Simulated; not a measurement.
# MnInNi2, a composed functional: a self-consistent calculation at fixed positions

Program: an electronic-structure code (development build), plane waves with its own PAW datasets. The cell matches entry 1537968 of the Crystallography Open Database, at 0.978 times its volume per atom.

## Input

Lengths are in Å, energies in eV and positions fractional. Keys for the starting density, mixing and convergence are left out.

```yaml
crystal:
  lattice:
    - [0.0, 3.015497, 3.015497]
    - [3.015497, 0.0, 3.015497]
    - [3.015497, 3.015497, 0.0]
  atoms:
    - { symbol: Mn, position: [0.5, 0.5, 0.5] }
    - { symbol: In, position: [0.0, 0.0, 0.0] }
    - { symbol: Ni, position: [0.25, 0.25, 0.25] }
    - { symbol: Ni, position: [0.75, 0.75, 0.75] }
kpoints:
  mp_grid: { grid: [5, 5, 5], shift: [0.0, 0.0, 0.0] }
magnetization:
  spin_polarized: false
scf:
  occupations: { method: cold, width: 0.0635 }
  lower_state_search: "off"
hamiltonian:
  pseudopotentials: { kind: paw }
  xc: { exchange: rpbe, correlation: pbe }
basis:
  ecutwfc: 420
```

## Result

- Free energy: -21197.9877 eV per cell, -5299.4969 eV per atom (its zero depends on the PAW datasets)
- Energy extrapolated to zero smearing: -21197.9835 eV per cell
- Valence electrons: 64
- k-points at the start of the run: 10
- Spin: not polarised

Electrons near each atom are the smooth valence density's integral over a sphere (radii in Å: Mn 1.40, In 1.40, Ni 1.38). The spheres may overlap, only waves up to 11 Å⁻¹ are summed, and the values aren't ionic charges.

| Atom | Electrons |
|---|---|
| Mn 1 | 14.50 |
| In 2 | 11.84 |
| Ni 3 | 17.73 |
| Ni 4 | 17.73 |

Long-wave Fourier components of the smooth valence density, as its integral over the cell times exp(-iG·r), in electrons:

| h k l | d, Å | Re | Im |
|---|---|---|---|
| 0 0 1 | 3.482 | -2.78 | 0.00 |
| 0 1 0 | 3.482 | -2.78 | 0.00 |
| 1 0 0 | 3.482 | -2.78 | 0.00 |
| 1 1 1 | 3.482 | -2.78 | 0.00 |
| 0 1 1 | 3.015 | -9.31 | 0.00 |
| 1 0 1 | 3.015 | -9.31 | 0.00 |
| 1 1 0 | 3.015 | -9.31 | 0.00 |
| 0 1 -1 | 2.132 | 35.1 | 0.00 |
| 1 0 -1 | 2.132 | 35.1 | 0.00 |
| 1 1 2 | 2.132 | 35.1 | 0.00 |
| 1 2 1 | 2.132 | 35.1 | 0.00 |
| 1 -1 0 | 2.132 | 35.1 | 0.00 |
| 2 1 1 | 2.132 | 35.1 | 0.00 |
| 0 1 2 | 1.818 | -2.63 | 0.00 |

This state isn't known to be the ground state.
